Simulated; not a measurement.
# NiO2H2, a composed functional: a self-consistent calculation at fixed positions

Program: an electronic-structure code (development build), plane waves with its own PAW datasets. The cell is strained, with displaced atoms. It was generated, and needn't be a real material.

## Input

Lengths are in Å, energies in eV and positions fractional. Keys for the starting density, mixing and convergence are left out.

```yaml
crystal:
  lattice:
    - [3.086847, 0.112328, 0.066477]
    - [-1.446145, 2.642264, 0.069283]
    - [0.097925, 0.174385, 4.542872]
  atoms:
    - { symbol: Ni, position: [0.002569, 0.960326, 0.987013] }
    - { symbol: O, position: [0.30691, 0.639985, 0.195964] }
    - { symbol: O, position: [0.66428, 0.334907, 0.761486] }
    - { symbol: H, position: [0.326895, 0.66805, 0.473046] }
    - { symbol: H, position: [0.702446, 0.379406, 0.54483] }
kpoints:
  mp_grid: { grid: [4, 4, 3], shift: [0, 0, 0] }
magnetization:
  spin_polarized: false
scf:
  occupations: { method: gaussian, width: 0.1859 }
hamiltonian:
  pseudopotentials: { kind: paw }
  xc:
    exchange: pbe
    correlation: pbe
    exx: { coeff: 0.412, omega: 0.266 }
basis:
  ecutwfc: 420
```

## Result

The hybrid ran on the mesh above. Its free energy and density were then corrected to a 6×7×4 mesh, by adding the change that a PBE run showed between the two meshes.

- Free energy: -7000.7313 eV per cell, -1400.1463 eV per atom (its zero depends on the PAW datasets)
- Valence electrons: 32
- k-points at the start of the run: 26
- Spin: not polarised

Electrons near each atom are the smooth valence density's integral over a sphere (radii in Å: Ni 1.38, O 0.95, H 0.66). The spheres may overlap, only waves up to 11 Å⁻¹ are summed, and the values aren't ionic charges.

| Atom | Electrons |
|---|---|
| Ni 1 | 17.83 |
| O 2 | 5.73 |
| O 3 | 5.92 |
| H 4 | 0.57 |
| H 5 | 1.03 |

Long-wave Fourier components of the smooth valence density, as its integral over the cell times exp(-iG·r), in electrons:

| h k l | d, Å | Re | Im |
|---|---|---|---|
| 0 0 1 | 4.530 | 16.3 | 1.64 |
| 1 0 0 | 2.756 | 8.96 | -0.47 |
| 0 1 0 | 2.688 | 7.08 | 2.81 |
| 1 -1 0 | 2.595 | 7.80 | -3.44 |
| 1 0 1 | 2.435 | 4.97 | -0.92 |
| 0 1 1 | 2.390 | 16.8 | 4.82 |
| 1 0 -1 | 2.282 | 17.6 | -1.39 |
| 0 0 2 | 2.265 | 5.63 | 0.04 |
| 1 -1 -1 | 2.254 | 4.28 | -3.03 |
| 1 -1 1 | 2.249 | 17.3 | -1.37 |
| 0 1 -1 | 2.240 | 5.25 | 2.34 |
| 1 0 2 | 1.816 | 9.98 | 1.48 |
| 0 1 2 | 1.799 | 12.3 | 5.42 |
| 1 -1 -2 | 1.709 | 8.63 | -3.85 |

A later search on this cell and these settings reached a state 137 meV per atom lower, so the state above isn't the ground state.
